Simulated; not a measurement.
# Na2N2O6, r2SCAN: a self-consistent calculation at fixed positions

Program: an electronic-structure code (development build), plane waves with its own PAW datasets. The cell is a slab in vacuum. It was generated, and needn't be a real material.

## Input

Lengths are in Å, energies in eV and positions fractional. Keys for the starting density, mixing and convergence are left out.

```yaml
crystal:
  lattice:
    - [6.493056, 0.0, 0.0]
    - [2.177997, -4.73367, 0.0]
    - [0.0, 0.0, 14.732572]
  atoms:
    - { symbol: Na, position: [0.81689, 0.623979, 0.247143] }
    - { symbol: Na, position: [0.445818, 0.337636, 0.104223] }
    - { symbol: "N", position: [0.739803, 0.703653, 0.032544] }
    - { symbol: "N", position: [0.098489, 0.970757, 0.17993] }
    - { symbol: O, position: [0.676074, 0.572121, 0.105208] }
    - { symbol: O, position: [0.716886, 0.970801, 0.036862] }
    - { symbol: O, position: [0.563801, 0.123227, 0.25309] }
    - { symbol: O, position: [0.195271, 0.060966, 0.100418] }
    - { symbol: O, position: [0.151402, 0.712018, 0.175743] }
    - { symbol: O, position: [0.089102, 0.144619, 0.244031] }
kpoints:
  mp_grid: { grid: [3, 4, 1], shift: [0.0, 0.5, 0.0] }
magnetization:
  spin_polarized: false
scf:
  occupations: { method: fermi_dirac }
  lower_state_search: "off"
hamiltonian:
  pseudopotentials: { kind: paw }
  xc: r2scan
basis:
  ecutwfc: 500
```

## Result

- Free energy: -7143.5010 eV per cell, -714.3501 eV per atom (its zero depends on the PAW datasets)
- Energy extrapolated to zero smearing: -7143.3067 eV per cell
- Valence electrons: 64
- k-points at the start of the run: 6
- Spin: not polarised

Electrons near each atom are the smooth valence density's integral over a sphere (radii in Å: Na 1.40, N 1.02, O 0.95). The spheres may overlap, only waves up to 11 Å⁻¹ are summed, and the values aren't ionic charges.

| Atom | Electrons |
|---|---|
| Na 1 | 8.22 |
| Na 2 | 8.34 |
| N 3 | 5.15 |
| N 4 | 6.02 |
| O 5 | 5.63 |
| O 6 | 5.71 |
| O 7 | 5.26 |
| O 8 | 5.53 |
| O 9 | 5.95 |
| O 10 | 5.83 |

Long-wave Fourier components of the smooth valence density, as its integral over the cell times exp(-iG·r), in electrons:

| h k l | d, Å | Re | Im |
|---|---|---|---|
| 0 0 1 | 14.733 | 32.1 | -45.2 |
| 0 0 2 | 7.366 | -11.5 | -32.0 |
| 1 0 0 | 5.899 | -0.13 | 6.35 |
| 1 0 1 | 5.476 | -3.73 | 0.74 |
| 1 0 -1 | 5.476 | -5.04 | 7.25 |
| 0 0 3 | 4.911 | -9.22 | -2.52 |
| 1 1 0 | 4.799 | -5.98 | -0.45 |
| 0 1 0 | 4.734 | 4.61 | 1.74 |
| 1 0 2 | 4.604 | -13.3 | 7.64 |
| 1 0 -2 | 4.604 | -5.41 | 2.46 |
| 1 1 1 | 4.563 | -3.40 | 4.15 |
| 1 1 -1 | 4.563 | 0.42 | -1.26 |
| 0 1 1 | 4.507 | 1.72 | -0.21 |
| 0 1 -1 | 4.507 | 2.12 | 4.85 |

This state isn't known to be the ground state.
